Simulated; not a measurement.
# Ag2, PBE: a self-consistent calculation at fixed positions

Program: an electronic-structure code (development build), plane waves with its own PAW datasets. The system is an isolated atom, molecule or cluster in a periodic box.

## Input

Lengths are in Å, energies in eV and positions fractional. Keys for the starting density, mixing and convergence are left out.

```yaml
crystal:
  lattice:
    - [10.680581, 0.0, 0.0]
    - [0.0, 5.269625, 0.0]
    - [0.0, 0.0, 9.568435]
  atoms:
    - { symbol: Ag, position: [0.734088, 0.34113, 0.047288] }
    - { symbol: Ag, position: [0.030103, 0.340397, 0.922651] }
kpoints:
  mp_grid: { grid: [1, 1, 1], shift: [0.0, 0.0, 0.0] }
magnetization:
  spin_polarized: false
scf:
  occupations: { method: fermi_dirac }
  lower_state_search: "off"
hamiltonian:
  pseudopotentials: { kind: paw }
  xc: pbe
basis:
  ecutwfc: 420
```

## Result

- Free energy: -15177.5311 eV per cell, -7588.7655 eV per atom (its zero depends on the PAW datasets)
- Energy extrapolated to zero smearing: -15177.5283 eV per cell
- Valence electrons: 38
- k-points at the start of the run: 1
- Spin: not polarised

Electrons near each atom are the smooth valence density's integral over a sphere (radii in Å: Ag 1.40). The spheres may overlap, only waves up to 11 Å⁻¹ are summed, and the values aren't ionic charges.

| Atom | Electrons |
|---|---|
| Ag 1 | 17.76 |
| Ag 2 | 17.76 |

Long-wave Fourier components of the smooth valence density, as its integral over the cell times exp(-iG·r), in electrons:

| h k l | d, Å | Re | Im |
|---|---|---|---|
| 1 0 0 | 10.681 | 16.3 | 14.9 |
| 0 0 1 | 9.568 | 33.4 | 3.16 |
| 1 0 1 | 7.127 | 20.2 | 22.3 |
| 1 0 -1 | 7.127 | 7.06 | 5.32 |
| 2 0 0 | 5.340 | -0.82 | -9.12 |
| 0 1 0 | 5.270 | -17.6 | -27.5 |
| 0 0 2 | 4.784 | 22.3 | 4.26 |
| 1 1 0 | 4.726 | 3.23 | -18.8 |
| 1 -1 0 | 4.726 | -18.3 | 4.86 |
| 2 0 1 | 4.663 | -0.02 | 3.37 |
| 2 0 -1 | 4.663 | -3.60 | -19.4 |
| 0 1 1 | 4.616 | -13.3 | -25.8 |
| 0 1 -1 | 4.616 | -17.9 | -22.9 |
| 1 0 2 | 4.366 | 18.3 | 24.5 |

This state isn't known to be the ground state.
